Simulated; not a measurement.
# Pt2Ce2, LDA +U with spin-orbit coupling: a self-consistent calculation at fixed positions

Program: an electronic-structure code (development build), plane waves with its own PAW datasets. The cell is strained, with displaced atoms. It was generated, and needn't be a real material.

## Input

Lengths are in Å, energies in eV and positions fractional. Keys for the starting density, mixing and convergence are left out.

```yaml
crystal:
  lattice:
    - [3.760986, -0.000306, -0.000175]
    - [1.88092, -5.251921, -3.7e-05]
    - [0.000203, 4.2e-05, -4.373183]
  atoms:
    - { symbol: Pt, position: [0.408516, 0.173748, 0.755105] }
    - { symbol: Pt, position: [0.605451, 0.823509, 0.254951] }
    - { symbol: Ce, position: [0.155226, 0.72278, 0.757776] }
    - { symbol: Ce, position: [0.835148, 0.279128, 0.256176] }
kpoints:
  mp_grid: { grid: [5, 4, 4], shift: [0.5, 0.5, 0.0] }
magnetization:
  noncollinear: true
  spin_orbit: true
scf:
  occupations: { method: fermi_dirac }
hamiltonian:
  pseudopotentials: { kind: paw_fr }
  xc: lda
  hubbard:
    projectors: all-electron-ortho-atomic
    sites: [{ species: Pt, l: d, u_eff: 4.04 }]
basis:
  ecutwfc: 420
```

## Result

- Free energy: -37363.0986 eV per cell, -9340.7747 eV per atom (its zero depends on the PAW datasets)
- Energy extrapolated to zero smearing: -37362.9060 eV per cell
- Valence electrons: 60
- k-points at the start of the run: 40
- Spin: spinor wavefunctions, with every site's spin moment under 0.01 μB

Electrons near each atom are the smooth valence density's integral over a sphere (radii in Å: Pt 1.40, Ce 1.40). The spheres may overlap, only waves up to 11 Å⁻¹ are summed, and the values aren't ionic charges.

| Atom | Electrons |
|---|---|
| Pt 1 | 17.26 |
| Pt 2 | 17.26 |
| Ce 3 | 9.44 |
| Ce 4 | 9.45 |

Eigenvalues of the Hubbard occupation matrices (spin and orbital together):

- Pt 1 5d: 0.86 0.86 0.88 0.88 0.89 0.89 0.93 0.93 0.93 0.93
- Pt 2 5d: 0.86 0.86 0.88 0.88 0.89 0.89 0.93 0.93 0.93 0.93

Long-wave Fourier components of the smooth valence density, as its integral over the cell times exp(-iG·r), in electrons:

| h k l | d, Å | Re | Im |
|---|---|---|---|
| 0 1 0 | 5.252 | 10.8 | 0.14 |
| 0 0 1 | 4.373 | 0.09 | 0.00 |
| 1 1 0 | 3.541 | -13.5 | 1.00 |
| 1 0 0 | 3.541 | -14.1 | 1.09 |
| 0 1 -1 | 3.361 | -10.8 | -0.46 |
| 0 1 1 | 3.361 | 10.8 | 0.04 |
| 1 1 1 | 2.752 | -14.5 | 0.72 |
| 1 0 1 | 2.752 | 18.2 | -0.97 |
| 1 1 -1 | 2.752 | 14.6 | 0.33 |
| 1 0 -1 | 2.752 | -18.2 | -0.34 |
| 0 2 0 | 2.626 | -18.0 | -0.11 |
| 1 2 0 | 2.563 | -5.00 | -0.10 |
| 1 -1 0 | 2.562 | -3.42 | -0.37 |
| 0 2 -1 | 2.251 | -14.0 | -0.66 |

This state isn't known to be the ground state. An open f shell has many self-consistent states, and a run often ends in a higher one.
